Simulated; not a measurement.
# Ni2O8S2, a composed functional: a self-consistent calculation at fixed positions

Program: an electronic-structure code (development build), plane waves with its own PAW datasets. The cell is strained, with displaced atoms. It was generated, and needn't be a real material.

## Input

Lengths are in Å, energies in eV and positions fractional. Keys for the starting density, mixing and convergence are left out.

```yaml
crystal:
  lattice:
    - [2.593762, 3.978303, 0.007213]
    - [2.602693, -3.984174, -0.000214]
    - [-0.008605, -0.006002, -6.429129]
  atoms:
    - { symbol: Ni, position: [0.983713, 0.993217, 0.000618] }
    - { symbol: Ni, position: [0.996497, 0.990291, 0.495634] }
    - { symbol: O, position: [0.246435, 0.745599, 0.984199] }
    - { symbol: O, position: [0.748879, 0.245753, 0.481502] }
    - { symbol: O, position: [0.742757, 0.253921, 0.015446] }
    - { symbol: O, position: [0.26201, 0.760699, 0.520013] }
    - { symbol: S, position: [0.351156, 0.644472, 0.743387] }
    - { symbol: S, position: [0.6656, 0.35971, 0.252747] }
    - { symbol: O, position: [0.716003, 0.771281, 0.753313] }
    - { symbol: O, position: [0.264438, 0.223916, 0.251636] }
    - { symbol: O, position: [0.77829, 0.720061, 0.249232] }
    - { symbol: O, position: [0.214842, 0.266912, 0.751298] }
kpoints:
  mp_grid: { grid: [4, 4, 3], shift: [0.0, 0.5, 0.5] }
magnetization:
  spin_polarized: false
scf:
  occupations: { method: fermi_dirac, width: 0.0185 }
  lower_state_search: "off"
hamiltonian:
  pseudopotentials: { kind: paw }
  xc: { exchange: r2scan, correlation: pbe }
basis:
  ecutwfc: 500
```

## Result

- Free energy: -18037.2577 eV per cell, -1503.1048 eV per atom (its zero depends on the PAW datasets)
- Energy extrapolated to zero smearing: -18037.2556 eV per cell
- Valence electrons: 96
- k-points at the start of the run: 24
- Spin: not polarised

Electrons near each atom are the smooth valence density's integral over a sphere (radii in Å: Ni 1.38, O 0.95, S 1.32). The spheres may overlap, only waves up to 11 Å⁻¹ are summed, and the values aren't ionic charges.

| Atom | Electrons |
|---|---|
| Ni 1 | 17.64 |
| Ni 2 | 17.69 |
| O 3 | 5.61 |
| O 4 | 5.68 |
| O 5 | 5.65 |
| O 6 | 5.71 |
| S 7 | 7.24 |
| S 8 | 7.13 |
| O 9 | 5.83 |
| O 10 | 5.67 |
| O 11 | 5.85 |
| O 12 | 5.76 |

Long-wave Fourier components of the smooth valence density, as its integral over the cell times exp(-iG·r), in electrons:

| h k l | d, Å | Re | Im |
|---|---|---|---|
| 0 0 1 | 6.429 | -0.08 | -0.46 |
| 0 1 0 | 4.356 | 26.4 | 1.58 |
| 1 0 0 | 4.347 | 26.6 | 1.98 |
| 1 -1 0 | 3.981 | 26.7 | 0.47 |
| 0 1 -1 | 3.608 | 6.01 | -0.05 |
| 1 0 -1 | 3.607 | -6.55 | 2.41 |
| 0 1 1 | 3.604 | -7.19 | -0.29 |
| 1 0 1 | 3.596 | 7.12 | 0.23 |
| 1 -1 -1 | 3.388 | 11.1 | 1.33 |
| 1 -1 1 | 3.382 | -10.9 | 0.57 |
| 0 0 2 | 3.215 | 22.5 | 0.80 |
| 1 1 0 | 2.598 | 27.8 | 1.36 |
| 1 0 -2 | 2.589 | 26.5 | 0.77 |
| 0 1 -2 | 2.588 | 26.8 | 0.64 |

This state isn't known to be the ground state.
